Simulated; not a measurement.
# Cr4Te6, RPBE: a self-consistent calculation at fixed positions

Program: an electronic-structure code (development build), plane waves with its own PAW datasets. The cell is a known structure type with other elements put in, then strained and with its atoms displaced. It was generated, and needn't be a real material.

## Input

Lengths are in Å, energies in eV and positions fractional. Keys for the starting density, mixing and convergence are left out.

```yaml
crystal:
  lattice:
    - [3.385635, 5.881183, 0.00522]
    - [-3.399923, 5.889432, 0.051727]
    - [-3.437654, 1.99593, 6.239408]
  atoms:
    - { symbol: Cr, position: [0.349363, 0.321374, 0.036495] }
    - { symbol: Cr, position: [0.171516, 0.678475, 0.469386] }
    - { symbol: Cr, position: [0.653861, 0.680496, 0.962184] }
    - { symbol: Cr, position: [0.83065, 0.315378, 0.539487] }
    - { symbol: Te, position: [0.559497, 0.198256, 0.756332] }
    - { symbol: Te, position: [0.25599, 0.804803, 0.740324] }
    - { symbol: Te, position: [0.936821, 0.517517, 0.72046] }
    - { symbol: Te, position: [0.420518, 0.826468, 0.2479] }
    - { symbol: Te, position: [0.751513, 0.212099, 0.243481] }
    - { symbol: Te, position: [0.047857, 0.506079, 0.258089] }
kpoints:
  mp_grid: { grid: [3, 4, 3], shift: [0.5, 0.5, 0.0] }
magnetization:
  spin_polarized: false
scf:
  occupations: { method: gaussian, width: 0.0164 }
  lower_state_search: "off"
hamiltonian:
  pseudopotentials: { kind: paw }
  xc: rpbe
basis:
  ecutwfc: 420
```

## Result

- Free energy: -55458.7957 eV per cell, -5545.8796 eV per atom (its zero depends on the PAW datasets)
- Energy extrapolated to zero smearing: -55458.7944 eV per cell
- Valence electrons: 152
- k-points at the start of the run: 18
- Spin: not polarised

Electrons near each atom are the smooth valence density's integral over a sphere (radii in Å: Cr 1.40, Te 1.40). The spheres may overlap, only waves up to 11 Å⁻¹ are summed, and the values aren't ionic charges.

| Atom | Electrons |
|---|---|
| Cr 1 | 13.19 |
| Cr 2 | 13.37 |
| Cr 3 | 13.22 |
| Cr 4 | 13.28 |
| Te 5 | 14.17 |
| Te 6 | 14.16 |
| Te 7 | 14.13 |
| Te 8 | 14.13 |
| Te 9 | 14.17 |
| Te 10 | 14.12 |

Long-wave Fourier components of the smooth valence density, as its integral over the cell times exp(-iG·r), in electrons:

| h k l | d, Å | Re | Im |
|---|---|---|---|
| 0 0 1 | 6.206 | -2.88 | 0.54 |
| 0 1 1 | 5.638 | 0.80 | -2.32 |
| 1 1 0 | 5.596 | 3.52 | -0.92 |
| 1 0 0 | 5.589 | -1.82 | -0.24 |
| 1 1 1 | 4.996 | -23.6 | 1.20 |
| 1 0 -1 | 4.982 | -24.8 | 2.57 |
| 0 1 0 | 4.937 | -28.1 | 0.59 |
| 0 1 2 | 3.680 | -24.7 | 2.36 |
| 1 0 1 | 3.635 | -27.2 | -0.40 |
| 1 1 -1 | 3.634 | -19.2 | 0.83 |
| 1 2 1 | 3.400 | 8.01 | 2.09 |
| 2 1 0 | 3.393 | 7.92 | -0.60 |
| 1 -1 -1 | 3.393 | 15.1 | -2.53 |
| 1 1 2 | 3.160 | -0.93 | 1.26 |

This state isn't known to be the ground state.
